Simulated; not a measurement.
# Si2Ru2Pr, PBE: a self-consistent calculation at fixed positions

Program: an electronic-structure code (development build), plane waves with its own PAW datasets. The cell is a known structure type with other elements put in, then strained and with its atoms displaced. It was generated, and needn't be a real material.

## Input

Lengths are in Å, energies in eV and positions fractional. Keys for the starting density, mixing and convergence are left out.

```yaml
crystal:
  lattice:
    - [-0.002524, 4.343927, -0.002722]
    - [4.333959, -0.002524, 0.004873]
    - [2.160095, 2.173842, -5.003983]
  atoms:
    - { symbol: Si, position: [0.390771, 0.377211, 0.23675] }
    - { symbol: Si, position: [0.608718, 0.632271, 0.699725] }
    - { symbol: Ru, position: [0.653672, 0.260232, 0.55762] }
    - { symbol: Ru, position: [0.204891, 0.805913, 0.50254] }
    - { symbol: Pr, position: [0.012655, 0.924176, 0.97268] }
kpoints:
  mp_grid: { grid: [5, 5, 4], shift: [0.5, 0.0, 0.5] }
magnetization:
  spin_polarized: false
scf:
  occupations: { method: fermi_dirac }
  lower_state_search: "off"
hamiltonian:
  pseudopotentials: { kind: paw }
  xc: pbe
basis:
  ecutwfc: 420
```

## Result

- Free energy: -19965.2328 eV per cell, -3993.0466 eV per atom (its zero depends on the PAW datasets)
- Energy extrapolated to zero smearing: -19965.0163 eV per cell
- Valence electrons: 53
- k-points at the start of the run: 50
- Spin: not polarised

Electrons near each atom are the smooth valence density's integral over a sphere (radii in Å: Si 1.40, Ru 1.40, Pr 1.40). The spheres may overlap, only waves up to 11 Å⁻¹ are summed, and the values aren't ionic charges.

| Atom | Electrons |
|---|---|
| Si 1 | 3.46 |
| Si 2 | 4.27 |
| Ru 3 | 15.45 |
| Ru 4 | 15.30 |
| Pr 5 | 10.44 |

Long-wave Fourier components of the smooth valence density, as its integral over the cell times exp(-iG·r), in electrons:

| h k l | d, Å | Re | Im |
|---|---|---|---|
| 0 0 1 | 5.005 | -17.1 | 6.43 |
| 1 0 1 | 3.987 | 5.39 | 0.19 |
| 1 0 0 | 3.983 | 1.20 | -2.29 |
| 0 1 0 | 3.980 | 7.51 | 2.96 |
| 0 1 1 | 3.974 | 4.41 | 4.04 |
| 1 -1 0 | 3.070 | -8.51 | -15.1 |
| 1 1 1 | 3.066 | -12.6 | 2.62 |
| 1 0 2 | 2.648 | 8.66 | 1.90 |
| 0 1 -1 | 2.647 | 0.17 | 1.29 |
| 1 0 -1 | 2.645 | 9.83 | 1.98 |
| 0 1 2 | 2.641 | 1.31 | 5.70 |
| 1 -1 1 | 2.620 | 18.7 | 5.76 |
| 1 1 0 | 2.615 | 19.8 | 5.40 |
| 1 -1 -1 | 2.614 | 14.1 | 9.37 |

This state isn't known to be the ground state.
